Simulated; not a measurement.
# V4Te4, a composed functional: a self-consistent calculation at fixed positions

Program: an electronic-structure code (development build), plane waves with its own PAW datasets. The cell is a slab in vacuum. It was generated, and needn't be a real material.

## Input

Lengths are in Å, energies in eV and positions fractional. Keys for the starting density, mixing and convergence are left out.

```yaml
crystal:
  lattice:
    - [3.812506, 0.0, 0.0]
    - [-1.881099, 6.852587, 0.0]
    - [0.0, 0.0, 18.153861]
  atoms:
    - { symbol: V, position: [0.26623, 0.838875, 0.113802] }
    - { symbol: V, position: [0.658305, 0.603248, 0.265054] }
    - { symbol: V, position: [0.072499, 0.442162, 0.032953] }
    - { symbol: V, position: [0.446314, 0.206199, 0.197523] }
    - { symbol: Te, position: [0.907146, 0.102046, 0.101142] }
    - { symbol: Te, position: [0.293122, 0.875311, 0.26913] }
    - { symbol: Te, position: [0.640053, 0.581392, 0.12946] }
    - { symbol: Te, position: [0.988133, 0.333858, 0.285781] }
kpoints:
  mp_grid: { grid: [5, 3, 1], shift: [0.5, 0.5, 0.0] }
magnetization:
  spin_polarized: false
scf:
  occupations: { method: fermi_dirac }
  lower_state_search: "off"
hamiltonian:
  pseudopotentials: { kind: paw }
  xc: { exchange: { rpw86: 0.3, slater: 0.7 }, correlation: lda }
basis:
  ecutwfc: 420
```

## Result

- Free energy: -39180.3238 eV per cell, -4897.5405 eV per atom (its zero depends on the PAW datasets)
- Energy extrapolated to zero smearing: -39180.0090 eV per cell
- Valence electrons: 116
- k-points at the start of the run: 8
- Spin: not polarised

Electrons near each atom are the smooth valence density's integral over a sphere (radii in Å: V 1.40, Te 1.40). The spheres may overlap, only waves up to 11 Å⁻¹ are summed, and the values aren't ionic charges.

| Atom | Electrons |
|---|---|
| V 1 | 12.24 |
| V 2 | 12.30 |
| V 3 | 11.87 |
| V 4 | 12.33 |
| Te 5 | 14.38 |
| Te 6 | 14.26 |
| Te 7 | 14.42 |
| Te 8 | 14.31 |

Long-wave Fourier components of the smooth valence density, as the integral over the cell of the density times exp(-iG·r), in electrons:

| h k l | d, Å | Re | Im |
|---|---|---|---|
| 0 0 1 | 18.154 | 43.2 | -87.6 |
| 0 0 2 | 9.077 | -33.2 | -41.4 |
| 0 1 0 | 6.853 | -8.91 | -2.20 |
| 0 1 1 | 6.411 | -2.99 | 2.32 |
| 0 1 -1 | 6.411 | -2.99 | -4.99 |
| 0 0 3 | 6.051 | -4.97 | 2.71 |
| 0 1 2 | 5.469 | -0.05 | -6.23 |
| 0 1 -2 | 5.469 | -3.24 | 2.47 |
| 0 0 4 | 4.538 | 5.53 | -25.3 |
| 0 1 3 | 4.536 | -9.62 | -7.81 |
| 0 1 -3 | 4.536 | -13.2 | 0.92 |
| 0 1 4 | 3.784 | -9.18 | -0.63 |
| 0 1 -4 | 3.784 | -14.1 | -11.3 |
| 1 0 0 | 3.676 | 3.53 | -4.00 |

This state isn't known to be the ground state.
